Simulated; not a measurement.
# InSi2B2, r2SCAN: a self-consistent calculation at fixed positions

Program: an electronic-structure code (development build), plane waves with its own PAW datasets. The cell is a known structure type with other elements put in, at an estimated volume. It was generated, and needn't be a real material.

## Input

Lengths are in Å, energies in eV and positions fractional. Keys for the starting density, mixing and convergence are left out.

```yaml
crystal:
  lattice:
    - [0.0, 0.0, 3.486467]
    - [3.87568, -2.494249, 1.743234]
    - [3.87568, 2.494249, -1.743234]
  atoms:
    - { symbol: In, position: [0.0, 0.0, 0.0] }
    - { symbol: Si, position: [0.5, 0.7, 0.7] }
    - { symbol: Si, position: [0.5, 0.3, 0.3] }
    - { symbol: B, position: [0.8, 0.7, 0.3] }
    - { symbol: B, position: [0.2, 0.3, 0.7] }
kpoints:
  mp_grid: { grid: [6, 4, 4], shift: [0.0, 0.0, 0.0] }
magnetization:
  spin_polarized: false
scf:
  occupations: { method: fermi_dirac, width: 0.0101 }
  lower_state_search: "off"
hamiltonian:
  pseudopotentials: { kind: paw }
  xc: r2scan
basis:
  ecutwfc: 500
```

## Result

- Free energy: -7196.3679 eV per cell, -1439.2736 eV per atom (its zero depends on the PAW datasets)
- Energy extrapolated to zero smearing: -7196.3670 eV per cell
- Valence electrons: 27
- k-points at the start of the run: 34
- Spin: not polarised

Electrons near each atom are the smooth valence density's integral over a sphere (radii in Å: In 1.40, Si 1.40, B 1.15). The spheres may overlap, only waves up to 11 Å⁻¹ are summed, and the values aren't ionic charges.

| Atom | Electrons |
|---|---|
| In 1 | 11.89 |
| Si 2 | 3.08 |
| Si 3 | 3.08 |
| B 4 | 2.68 |
| B 5 | 2.68 |

Long-wave Fourier components of the smooth valence density, as its integral over the cell times exp(-iG·r), in electrons:

| h k l | d, Å | Re | Im |
|---|---|---|---|
| 0 1 0 | 4.195 | 7.11 | 0.00 |
| 0 0 1 | 4.195 | 7.11 | 0.00 |
| 0 1 1 | 3.876 | 9.95 | 0.00 |
| 1 1 0 | 3.180 | 5.66 | 0.00 |
| 1 0 -1 | 3.180 | 5.66 | 0.00 |
| 1 0 0 | 2.858 | 6.24 | 0.00 |
| 1 1 -1 | 2.858 | 6.23 | 0.00 |
| 0 1 -1 | 2.494 | 5.61 | 0.00 |
| 1 1 1 | 2.300 | 6.63 | 0.00 |
| 1 2 0 | 2.300 | 6.64 | 0.00 |
| 1 -1 -1 | 2.300 | 6.63 | 0.00 |
| 1 0 -2 | 2.300 | 6.64 | 0.00 |
| 0 1 2 | 2.294 | 5.75 | 0.00 |
| 0 2 1 | 2.294 | 5.75 | 0.00 |

This state isn't known to be the ground state.
